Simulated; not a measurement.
# Sr2CoO4, a composed functional +U: a self-consistent calculation at fixed positions

Program: an electronic-structure code (development build), plane waves with its own PAW datasets. The cell is a known structure type with other elements put in, at an estimated volume. It was generated, and needn't be a real material.

## Input

Lengths are in Å, energies in eV and positions fractional. Keys for the starting density, mixing and convergence are left out.

```yaml
crystal:
  lattice:
    - [0.0, 3.82909232, 0.0]
    - [3.82909232, 0.0, 0.0]
    - [1.91454616, 1.91454616, -6.30099946]
  atoms:
    - { symbol: Sr, position: [0.3526, 0.3526, 0.2948] }
    - { symbol: Sr, position: [0.6474, 0.6474, 0.7052] }
    - { symbol: Co, position: [0.0, 0.0, 0.0] }
    - { symbol: O, position: [0.5, 0.0, 0.0] }
    - { symbol: O, position: [0.0, 0.5, 0.0] }
    - { symbol: O, position: [0.1625, 0.1625, 0.675] }
    - { symbol: O, position: [0.8375, 0.8375, 0.325] }
kpoints:
  mp_grid: { grid: [5, 5, 3], shift: [0.0, 0.0, 0.0] }
magnetization:
  spin_polarized: false
scf:
  occupations: { method: fermi_dirac }
  lower_state_search: "off"
hamiltonian:
  pseudopotentials: { kind: paw }
  xc: { exchange: { rpw86: 0.16, rpbe: 0.84 }, correlation: pbe }
  hubbard: { projectors: atomic, sites: [{ species: Co, l: d, u_eff: 4.06 }] }
basis:
  ecutwfc: 420
```

## Result

- Free energy: -14526.7205 eV per cell, -2075.2458 eV per atom (its zero depends on the PAW datasets)
- Energy extrapolated to zero smearing: -14526.6040 eV per cell
- Valence electrons: 61
- k-points at the start of the run: 24
- Spin: not polarised

Electrons near each atom are the smooth valence density's integral over a sphere (radii in Å: Sr 1.40, Co 1.39, O 0.95). The spheres may overlap, only waves up to 11 Å⁻¹ are summed, and the values aren't ionic charges.

| Atom | Electrons |
|---|---|
| Sr 1 | 8.12 |
| Sr 2 | 8.12 |
| Co 3 | 17.44 |
| O 4 | 5.65 |
| O 5 | 5.65 |
| O 6 | 5.60 |
| O 7 | 5.60 |

Eigenvalues of the Hubbard occupation matrices (for one spin):

- Co 3 3d: 0.46 0.53 0.96 0.96 0.96

Long-wave Fourier components of the smooth valence density, as its integral over the cell times exp(-iG·r), in electrons:

| h k l | d, Å | Re | Im |
|---|---|---|---|
| 0 0 1 | 6.301 | 17.3 | 0.00 |
| 0 1 0 | 3.664 | 11.9 | 0.00 |
| 0 1 1 | 3.664 | 11.9 | 0.00 |
| 1 0 0 | 3.664 | 11.9 | 0.00 |
| 1 0 1 | 3.664 | 11.9 | 0.00 |
| 0 0 2 | 3.151 | 8.00 | 0.00 |
| 0 1 2 | 2.830 | 11.4 | 0.00 |
| 0 1 -1 | 2.830 | 11.4 | 0.00 |
| 1 0 2 | 2.830 | 11.4 | 0.00 |
| 1 0 -1 | 2.830 | 11.4 | 0.00 |
| 1 1 1 | 2.708 | 20.1 | 0.00 |
| 1 -1 0 | 2.708 | 20.1 | 0.00 |
| 1 1 0 | 2.488 | -2.16 | 0.00 |
| 1 1 2 | 2.488 | -2.16 | 0.00 |

This state isn't known to be the ground state.
